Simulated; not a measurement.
# K2LaAs4, a composed functional: a self-consistent calculation at fixed positions

Program: an electronic-structure code (development build), plane waves with its own PAW datasets. The cell is a crystal's, with a point defect. It was generated, and needn't be a real material.

## Input

Lengths are in Å, energies in eV and positions fractional. Keys for the starting density, mixing and convergence are left out.

```yaml
crystal:
  lattice:
    - [6.336566, 3.804739, 0.08069]
    - [-2.107774, 3.797094, -0.035006]
    - [-2.008535, 1.252108, 7.459284]
  atoms:
    - { symbol: K, position: [0.005504, 0.983277, 0.985747] }
    - { symbol: K, position: [0.485501, 0.517341, 0.999394] }
    - { symbol: La, position: [0.247594, 0.261861, 0.5059] }
    - { symbol: As, position: [0.099405, 0.653467, 0.708457] }
    - { symbol: As, position: [0.6217, 0.159462, 0.700399] }
    - { symbol: As, position: [0.377931, 0.818192, 0.295083] }
    - { symbol: As, position: [0.893001, 0.340439, 0.293128] }
kpoints:
  mp_grid: { grid: [3, 4, 3], shift: [0.5, 0.0, 0.5] }
magnetization:
  spin_polarized: false
scf:
  occupations: { method: fermi_dirac }
  lower_state_search: "off"
hamiltonian:
  pseudopotentials: { kind: paw }
  xc: { exchange: r2scan, correlation: pbesol }
basis:
  ecutwfc: 500
```

## Result

- Free energy: -28846.0311 eV per cell, -4120.8616 eV per atom (its zero depends on the PAW datasets)
- Energy extrapolated to zero smearing: -28845.8733 eV per cell
- Valence electrons: 89
- k-points at the start of the run: 19
- Spin: not polarised

Electrons near each atom are the smooth valence density's integral over a sphere (radii in Å: K 1.40, La 1.40, As 1.40). The spheres may overlap, only waves up to 11 Å⁻¹ are summed, and the values aren't ionic charges.

| Atom | Electrons |
|---|---|
| K 1 | 7.88 |
| K 2 | 7.85 |
| La 3 | 8.28 |
| As 4 | 13.90 |
| As 5 | 13.69 |
| As 6 | 13.89 |
| As 7 | 13.70 |

Long-wave Fourier components of the smooth valence density, as its integral over the cell times exp(-iG·r), in electrons:

| h k l | d, Å | Re | Im |
|---|---|---|---|
| 0 0 1 | 7.488 | -8.84 | 0.99 |
| 1 0 0 | 7.314 | 2.30 | -9.46 |
| 1 0 -1 | 5.644 | 1.75 | 5.33 |
| 1 0 1 | 4.899 | -1.83 | 7.02 |
| 0 1 0 | 4.187 | -2.33 | -4.17 |
| 0 1 1 | 4.150 | 1.56 | 9.08 |
| 1 1 0 | 3.748 | 13.9 | 1.18 |
| 0 0 2 | 3.744 | -21.3 | 0.37 |
| 2 0 0 | 3.657 | 13.3 | 0.76 |
| 1 -1 -1 | 3.624 | 4.44 | -0.85 |
| 1 1 1 | 3.595 | -27.3 | -2.40 |
| 1 0 -2 | 3.541 | -3.47 | -7.17 |
| 1 -1 0 | 3.530 | -25.5 | 2.17 |
| 2 0 -1 | 3.485 | -26.9 | -0.47 |

This state isn't known to be the ground state.
